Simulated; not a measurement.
# F12Mg2Pd2, r2SCAN: a self-consistent calculation at fixed positions

Program: an electronic-structure code (development build), plane waves with its own PAW datasets. The cell is a slab in vacuum. It was generated, and needn't be a real material.

## Input

Lengths are in Å, energies in eV and positions fractional. Keys for the starting density, mixing and convergence are left out.

```yaml
crystal:
  lattice:
    - [5.219238, 0.0, 0.0]
    - [2.631854, 4.546337, 0.0]
    - [0.0, 0.0, 24.49024293]
  atoms:
    - { symbol: F, position: [0.998679, 0.272162, 0.47975409] }
    - { symbol: F, position: [0.712636, 0.847176, 0.6578478] }
    - { symbol: F, position: [0.65133, 0.879191, 0.47691823] }
    - { symbol: F, position: [0.366539, 0.484151, 0.65905154] }
    - { symbol: F, position: [0.37079, 0.558989, 0.47868427] }
    - { symbol: F, position: [0.091309, 0.153676, 0.65710441] }
    - { symbol: F, position: [0.659481, 0.237394, 0.38099136] }
    - { symbol: F, position: [0.386655, 0.851034, 0.55742175] }
    - { symbol: F, position: [0.990608, 0.626066, 0.3804009] }
    - { symbol: F, position: [0.680631, 0.240572, 0.55711511] }
    - { symbol: F, position: [0.270042, 0.966563, 0.38348177] }
    - { symbol: F, position: [0.006224, 0.563265, 0.55780068] }
    - { symbol: Mg, position: [0.31414, 0.265066, 0.43075469] }
    - { symbol: Mg, position: [0.043029, 0.870131, 0.60734107] }
    - { symbol: Pd, position: [0.968561, 0.969028, 0.34094846] }
    - { symbol: Pd, position: [0.662409, 0.574306, 0.51638056] }
kpoints:
  mp_grid: { grid: [4, 4, 1], shift: [0.5, 0.0, 0.0] }
magnetization:
  spin_polarized: false
scf:
  occupations: { method: fermi_dirac }
hamiltonian:
  pseudopotentials: { kind: paw }
  xc: r2scan
basis:
  ecutwfc: 500
efield:
  axis: 3
  dipole_correction: true
```

## Result

- Free energy: -27532.3992 eV per cell, -1720.7750 eV per atom (its zero depends on the PAW datasets)
- Energy extrapolated to zero smearing: -27532.0848 eV per cell
- Valence electrons: 140
- k-points at the start of the run: 8
- Spin: not polarised

Electrons near each atom are the smooth valence density's integral over a sphere (radii in Å: F 0.96, Mg 1.40, Pd 1.40). The spheres may overlap, only waves up to 11 Å⁻¹ are summed, and the values aren't ionic charges.

| Atom | Electrons |
|---|---|
| F 1 | 6.77 |
| F 2 | 6.44 |
| F 3 | 6.76 |
| F 4 | 6.41 |
| F 5 | 6.79 |
| F 6 | 6.47 |
| F 7 | 6.78 |
| F 8 | 6.81 |
| F 9 | 6.70 |
| F 10 | 6.67 |
| F 11 | 6.75 |
| F 12 | 6.68 |
| Mg 13 | 9.14 |
| Mg 14 | 8.97 |
| Pd 15 | 17.58 |
| Pd 16 | 18.52 |

Long-wave Fourier components of the smooth valence density, as its integral over the cell times exp(-iG·r), in electrons:

| h k l | d, Å | Re | Im |
|---|---|---|---|
| 0 0 1 | 24.490 | -111 | -3.10 |
| 0 0 2 | 12.245 | 47.0 | 3.86 |
| 0 0 3 | 8.163 | 6.65 | -1.08 |
| 0 0 4 | 6.123 | -18.9 | -4.78 |
| 0 0 5 | 4.898 | -3.29 | 11.5 |
| 0 1 0 | 4.546 | 5.45 | 7.43 |
| 1 1 0 | 4.536 | 12.1 | -0.82 |
| 1 0 0 | 4.517 | 10.3 | 4.79 |
| 0 1 1 | 4.470 | -2.57 | -16.3 |
| 0 1 -1 | 4.470 | 8.23 | 4.55 |
| 1 1 1 | 4.460 | -0.45 | -0.10 |
| 1 1 -1 | 4.460 | -11.1 | 11.1 |
| 1 0 1 | 4.442 | -1.80 | -13.8 |
| 1 0 -1 | 4.442 | -2.56 | 2.93 |

This state isn't known to be the ground state.
